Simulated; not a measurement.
# SbZr2S4, PBE: a self-consistent calculation at fixed positions

Program: an electronic-structure code (development build), plane waves with its own PAW datasets. The cell is a known structure type with other elements put in, then strained and with its atoms displaced. It was generated, and needn't be a real material.

## Input

Lengths are in Å, energies in eV and positions fractional. Keys for the starting density, mixing and convergence are left out.

```yaml
crystal:
  lattice:
    - [0.01019, 5.500184, 0.059745]
    - [5.452523, 0.01019, 0.007771]
    - [2.724137, 2.699682, -5.021844]
  atoms:
    - { symbol: Sb, position: [0.993116, 0.980097, 0.991736] }
    - { symbol: Zr, position: [0.499174, 0.511964, 0.012807] }
    - { symbol: Zr, position: [0.756393, 0.246219, 0.517648] }
    - { symbol: S, position: [0.40537, 0.414975, 0.717715] }
    - { symbol: S, position: [0.619148, 0.118501, 0.275671] }
    - { symbol: S, position: [0.872996, 0.873699, 0.743301] }
    - { symbol: S, position: [0.117697, 0.608508, 0.279278] }
kpoints:
  mp_grid: { grid: [4, 4, 4], shift: [0.0, 0.0, 0.5] }
magnetization:
  spin_polarized: false
scf:
  occupations: { method: gaussian, width: 0.0155 }
  lower_state_search: "off"
hamiltonian:
  pseudopotentials: { kind: paw }
  xc: pbe
basis:
  ecutwfc: 420
```

## Result

- Free energy: -18461.7640 eV per cell, -2637.3949 eV per atom (its zero depends on the PAW datasets)
- Energy extrapolated to zero smearing: -18461.7635 eV per cell
- Valence electrons: 63
- k-points at the start of the run: 32
- Spin: not polarised

Electrons near each atom are the smooth valence density's integral over a sphere (radii in Å: Sb 1.40, Zr 1.40, S 1.32). The spheres may overlap, only waves up to 11 Å⁻¹ are summed, and the values aren't ionic charges.

| Atom | Electrons |
|---|---|
| Sb 1 | 13.39 |
| Zr 2 | 10.51 |
| Zr 3 | 10.81 |
| S 4 | 5.60 |
| S 5 | 5.64 |
| S 6 | 5.95 |
| S 7 | 5.76 |

Long-wave Fourier components of the smooth valence density, as its integral over the cell times exp(-iG·r), in electrons:

| h k l | d, Å | Re | Im |
|---|---|---|---|
| 0 0 1 | 5.055 | 9.25 | 0.96 |
| 1 0 0 | 4.876 | 2.71 | 10.0 |
| 0 1 0 | 4.805 | 2.19 | -6.00 |
| 0 1 1 | 4.793 | 3.26 | 12.0 |
| 1 0 1 | 4.787 | 1.51 | -7.00 |
| 1 1 1 | 3.879 | 10.4 | 2.35 |
| 1 -1 0 | 3.865 | 10.4 | 0.71 |
| 1 1 0 | 3.103 | 21.8 | 11.9 |
| 1 -1 -1 | 3.090 | 21.5 | -11.1 |
| 1 1 2 | 3.052 | 19.4 | -11.3 |
| 1 -1 1 | 3.051 | 21.3 | 9.47 |
| 1 0 -1 | 2.902 | 4.03 | -5.79 |
| 0 1 -1 | 2.870 | 3.14 | 6.60 |
| 0 1 2 | 2.863 | 1.65 | -2.23 |

This state isn't known to be the ground state.
